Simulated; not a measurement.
# Br8Ba4, PBE: a self-consistent calculation at fixed positions

Program: an electronic-structure code (development build), plane waves with its own PAW datasets. The cell is strained, with displaced atoms. It was generated, and needn't be a real material.

## Input

Lengths are in Å, energies in eV and positions fractional. Keys for the starting density, mixing and convergence are left out.

```yaml
crystal:
  lattice:
    - [8.036672, 0.073209, -0.04833]
    - [0.043841, 4.924679, 0.027925]
    - [-0.057924, 0.055889, 9.902635]
  atoms:
    - { symbol: Br, position: [0.023471, 0.246036, 0.856543] }
    - { symbol: Br, position: [0.464725, 0.788569, 0.337481] }
    - { symbol: Br, position: [0.515167, 0.248271, 0.662025] }
    - { symbol: Br, position: [0.965943, 0.795227, 0.159595] }
    - { symbol: Ba, position: [0.239992, 0.215439, 0.108229] }
    - { symbol: Ba, position: [0.275034, 0.770814, 0.611987] }
    - { symbol: Ba, position: [0.71645, 0.266917, 0.373933] }
    - { symbol: Ba, position: [0.74836, 0.745185, 0.897337] }
    - { symbol: Br, position: [0.139237, 0.256284, 0.426136] }
    - { symbol: Br, position: [0.376208, 0.742461, 0.940783] }
    - { symbol: Br, position: [0.65987, 0.286512, 0.050398] }
    - { symbol: Br, position: [0.85604, 0.729354, 0.580454] }
kpoints:
  mp_grid: { grid: [3, 4, 2], shift: [0.5, 0.5, 0.5] }
magnetization:
  spin_polarized: false
scf:
  occupations: { method: fermi_dirac }
  lower_state_search: "off"
hamiltonian:
  pseudopotentials: { kind: paw }
  xc: pbe
basis:
  ecutwfc: 420
```

## Result

- Free energy: -46089.3220 eV per cell, -3840.7768 eV per atom (its zero depends on the PAW datasets)
- Energy extrapolated to zero smearing: -46089.3220 eV per cell
- Valence electrons: 96
- k-points at the start of the run: 12
- Spin: not polarised

Electrons near each atom are the smooth valence density's integral over a sphere (radii in Å: Br 1.40, Ba 1.40). The spheres may overlap, only waves up to 11 Å⁻¹ are summed, and the values aren't ionic charges.

| Atom | Electrons |
|---|---|
| Br 1 | 6.13 |
| Br 2 | 6.14 |
| Br 3 | 6.13 |
| Br 4 | 6.13 |
| Ba 5 | 7.36 |
| Ba 6 | 7.34 |
| Ba 7 | 7.32 |
| Ba 8 | 7.41 |
| Br 9 | 6.13 |
| Br 10 | 6.18 |
| Br 11 | 6.21 |
| Br 12 | 6.12 |

Long-wave Fourier components of the smooth valence density, as its integral over the cell times exp(-iG·r), in electrons:

| h k l | d, Å | Re | Im |
|---|---|---|---|
| 0 0 1 | 9.902 | 2.45 | -0.58 |
| 1 0 0 | 8.035 | -2.44 | 0.59 |
| 1 0 -1 | 6.276 | 1.90 | 2.88 |
| 1 0 1 | 6.203 | 1.24 | 1.21 |
| 0 0 2 | 4.951 | 9.98 | 0.50 |
| 0 1 0 | 4.924 | 1.94 | -0.13 |
| 0 1 1 | 4.429 | -6.33 | -2.27 |
| 0 1 -1 | 4.389 | 6.91 | 1.54 |
| 1 0 -2 | 4.238 | 8.05 | 1.02 |
| 1 1 0 | 4.233 | 0.03 | -4.79 |
| 1 0 2 | 4.192 | -8.04 | -1.02 |
| 1 -1 0 | 4.165 | 1.09 | -2.52 |
| 2 0 0 | 4.018 | -7.25 | 0.67 |
| 1 1 1 | 3.897 | -2.85 | -2.92 |

This state isn't known to be the ground state.
